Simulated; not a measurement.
# F6MoNa, r2SCAN: a self-consistent calculation at fixed positions

Program: an electronic-structure code (development build), plane waves with its own PAW datasets. The cell is disordered. It was generated, and needn't be a real material.

## Input

Lengths are in Å, energies in eV and positions fractional. Keys for the starting density, mixing and convergence are left out.

```yaml
crystal:
  lattice:
    - [5.973458, -0.266853, 0.048176]
    - [0.135987, 5.322958, -0.158072]
    - [-0.395167, -0.061123, 4.450082]
  atoms:
    - { symbol: F, position: [0.1242, 0.01961, 0.917228] }
    - { symbol: F, position: [0.428057, 0.599821, 0.444271] }
    - { symbol: F, position: [0.380855, 0.366235, 0.065506] }
    - { symbol: F, position: [0.26129, 0.040627, 0.353163] }
    - { symbol: F, position: [0.103092, 0.385479, 0.320849] }
    - { symbol: F, position: [0.138144, 0.750126, 0.57606] }
    - { symbol: Mo, position: [0.803156, 0.497425, 0.837668] }
    - { symbol: Na, position: [0.736423, 0.997039, 0.328909] }
kpoints:
  mp_grid: { grid: [3, 4, 4], shift: [0.0, 0.5, 0.5] }
magnetization:
  spin_polarized: false
scf:
  occupations: { method: gaussian, width: 0.0109 }
  lower_state_search: "off"
hamiltonian:
  pseudopotentials: { kind: paw }
  xc: r2scan
basis:
  ecutwfc: 500
```

## Result

- Free energy: -11294.2176 eV per cell, -1411.7772 eV per atom (its zero depends on the PAW datasets)
- Energy extrapolated to zero smearing: -11294.2170 eV per cell
- Valence electrons: 65
- k-points at the start of the run: 24
- Spin: not polarised

Electrons near each atom are the smooth valence density's integral over a sphere (radii in Å: F 0.96, Mo 1.40, Na 1.40). The spheres may overlap, only waves up to 11 Å⁻¹ are summed, and the values aren't ionic charges.

| Atom | Electrons |
|---|---|
| F 1 | 6.44 |
| F 2 | 6.48 |
| F 3 | 6.48 |
| F 4 | 6.43 |
| F 5 | 6.48 |
| F 6 | 6.44 |
| Mo 7 | 11.73 |
| Na 8 | 8.08 |

Long-wave Fourier components of the smooth valence density, as the integral over the cell of the density times exp(-iG·r), in electrons:

| h k l | d, Å | Re | Im |
|---|---|---|---|
| 1 0 0 | 5.959 | 6.01 | -9.19 |
| 0 1 0 | 5.320 | -4.95 | -1.34 |
| 0 0 1 | 4.449 | -5.06 | -7.37 |
| 1 -1 0 | 4.015 | 5.36 | -4.54 |
| 1 1 0 | 3.924 | 2.66 | -3.70 |
| 1 0 -1 | 3.711 | 8.56 | -1.31 |
| 0 1 -1 | 3.495 | 3.71 | -2.45 |
| 1 0 1 | 3.434 | -5.49 | 11.2 |
| 0 1 1 | 3.336 | -10.4 | -18.1 |
| 1 1 -1 | 3.080 | -13.3 | -11.2 |
| 1 -1 -1 | 3.009 | -8.60 | -6.45 |
| 2 0 0 | 2.979 | -13.2 | -1.64 |
| 1 -1 1 | 2.953 | 25.4 | -14.8 |
| 1 1 1 | 2.822 | 6.35 | 2.13 |

This state isn't known to be the ground state.
